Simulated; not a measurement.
# FeCoIrSi, PBE with spin-orbit coupling: a self-consistent calculation at fixed positions

Program: an electronic-structure code (development build), plane waves with its own PAW datasets. The cell is a known structure type with other elements put in, at an estimated volume. It was generated, and needn't be a real material.

## Input

Lengths are in Å, energies in eV and positions fractional. Keys for the starting density, mixing and convergence are left out.

```yaml
crystal:
  lattice:
    - [3.8256073, 0.0, 0.0]
    - [0.0, 3.8256073, 0.0]
    - [0.0, 0.0, 3.8256073]
  atoms:
    - { symbol: Fe, position: [0.0, 0.0, 0.0], spin: 3.82, spin_axis: [-0.03502, -0.96763, 0.24994] }
    - { symbol: Co, position: [0.0, 0.5, 0.5], spin: 2.87, spin_axis: [-0.56019, -0.6829, 0.46887] }
    - { symbol: Ir, position: [0.5, 0.0, 0.5] }
    - { symbol: Si, position: [0.5, 0.5, 0.0] }
kpoints:
  mp_grid: { grid: [5, 5, 5], shift: [0.0, 0.0, 0.0] }
magnetization:
  noncollinear: true
  spin_orbit: true
scf:
  occupations: { method: cold, width: 0.1722 }
hamiltonian:
  pseudopotentials: { kind: paw_fr }
  xc: pbe
basis:
  ecutwfc: 420
```

## Result

The moments were held by a constraint that the input above leaves out: spin_locking {"lock_directions": true}.

- Free energy: -22210.4246 eV per cell, -5552.6062 eV per atom (its zero depends on the PAW datasets)
- Energy extrapolated to zero smearing: -22210.4215 eV per cell
- Valence electrons: 54
- k-points at the start of the run: 63
- Spin: spinor wavefunctions
- Total spin moment of the cell: about (-0.8, -3.7, 1.4) μB

Electrons near each atom are the smooth valence density's integral over a sphere (radii in Å: Fe 1.40, Co 1.39, Ir 1.40, Si 1.40). The spheres may overlap, only waves up to 11 Å⁻¹ are summed, and the values aren't ionic charges. The spin moments are the program's own, under a smooth weight round each atom that overlaps its neighbours', so an atom can show some of a neighbour's spin and they needn't add up to the total.

| Atom | Electrons | Spin moment (x, y, z), μB |
|---|---|---|
| Fe 1 | 15.59 | -0.10, -2.54, 0.66 |
| Co 2 | 16.62 | -0.72, -0.90, 0.61 |
| Ir 3 | 16.01 | -0.05, -0.20, 0.07 |
| Si 4 | 3.41 | 0.02, 0.04, -0.02 |

Long-wave Fourier components of the smooth valence density, as its integral over the cell times exp(-iG·r), in electrons:

| h k l | d, Å | Re | Im |
|---|---|---|---|
| 0 0 1 | 3.826 | -11.5 | 0.00 |
| 0 1 0 | 3.826 | 9.15 | 0.00 |
| 1 0 0 | 3.826 | 12.9 | 0.00 |
| 0 1 1 | 2.705 | 13.0 | 0.00 |
| 0 1 -1 | 2.705 | 13.0 | 0.00 |
| 1 0 1 | 2.705 | 6.94 | 0.00 |
| 1 0 -1 | 2.705 | 6.95 | 0.00 |
| 1 1 0 | 2.705 | -9.36 | 0.00 |
| 1 -1 0 | 2.705 | -9.35 | 0.00 |
| 1 1 1 | 2.209 | 26.3 | 0.00 |
| 1 1 -1 | 2.209 | 26.3 | 0.00 |
| 1 -1 1 | 2.209 | 26.3 | 0.00 |
| 1 -1 -1 | 2.209 | 26.3 | 0.00 |
| 0 0 2 | 1.913 | 22.2 | 0.00 |
